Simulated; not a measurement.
# Rb2I6Pt, a composed functional: a self-consistent calculation at fixed positions

Program: an electronic-structure code (development build), plane waves with its own PAW datasets. The cell is strained, with displaced atoms. It was generated, and needn't be a real material.

## Input

Lengths are in Å, energies in eV and positions fractional. Keys for the starting density, mixing and convergence are left out.

```yaml
crystal:
  lattice:
    - [0.015856, 5.602053, 5.613331]
    - [5.619078, 0.005934, 5.623252]
    - [5.614373, 5.607269, 0.01064]
  atoms:
    - { symbol: Rb, position: [0.255435, 0.251123, 0.249656] }
    - { symbol: Rb, position: [0.746764, 0.756224, 0.762963] }
    - { symbol: I, position: [0.241916, 0.248454, 0.748969] }
    - { symbol: I, position: [0.750309, 0.767762, 0.23676] }
    - { symbol: I, position: [0.753628, 0.229305, 0.254434] }
    - { symbol: I, position: [0.256426, 0.739172, 0.765592] }
    - { symbol: I, position: [0.231433, 0.773574, 0.234974] }
    - { symbol: I, position: [0.773083, 0.240051, 0.749467] }
    - { symbol: Pt, position: [0.003205, 0.991859, 0.987446] }
kpoints:
  mp_grid: { grid: [2, 2, 2], shift: [0, 0, 0] }
magnetization:
  spin_polarized: false
scf:
  occupations: { method: fermi_dirac }
hamiltonian:
  pseudopotentials: { kind: paw }
  xc:
    exchange: hjs_pbesol
    correlation: pbesol
    exx: { coeff: 0.176, omega: 0.28 }
basis:
  ecutwfc: 420
```

## Result

The hybrid ran on the mesh above. Its free energy and density were then corrected to a 3×3×3 mesh, by adding the change that a PBEsol run showed between the two meshes.

- Free energy: -63579.5456 eV per cell, -7064.3940 eV per atom (its zero depends on the PAW datasets)
- Valence electrons: 138
- k-points at the start of the run: 8
- Spin: not polarised

Electrons near each atom are the smooth valence density's integral over a sphere (radii in Å: Rb 1.40, I 1.40, Pt 1.40). The spheres may overlap, only waves up to 11 Å⁻¹ are summed, and the values aren't ionic charges.

| Atom | Electrons |
|---|---|
| Rb 1 | 7.44 |
| Rb 2 | 7.44 |
| I 3 | 15.07 |
| I 4 | 15.09 |
| I 5 | 15.06 |
| I 6 | 15.09 |
| I 7 | 15.11 |
| I 8 | 15.12 |
| Pt 9 | 16.92 |

Long-wave Fourier components of the smooth valence density, as the integral over the cell of the density times exp(-iG·r), in electrons:

| h k l | d, Å | Re | Im |
|---|---|---|---|
| 1 1 1 | 6.488 | 21.3 | 1.75 |
| 0 1 0 | 6.479 | 22.1 | 0.64 |
| 0 0 1 | 6.471 | 20.1 | 1.26 |
| 1 0 0 | 6.463 | 20.0 | -0.34 |
| 1 1 0 | 5.613 | 30.2 | 1.95 |
| 0 1 1 | 5.609 | 30.2 | 1.82 |
| 1 0 1 | 5.602 | 30.4 | -0.16 |
| 1 2 1 | 3.975 | -0.55 | -1.88 |
| 1 1 2 | 3.967 | -0.75 | 3.27 |
| 2 1 1 | 3.965 | -0.33 | -0.83 |
| 0 1 -1 | 3.965 | -0.46 | 8.37 |
| 1 0 -1 | 3.960 | -0.89 | -2.77 |
| 1 -1 0 | 3.960 | 0.04 | 3.62 |
| 2 2 1 | 3.388 | 13.7 | 1.73 |

This state isn't known to be the ground state.
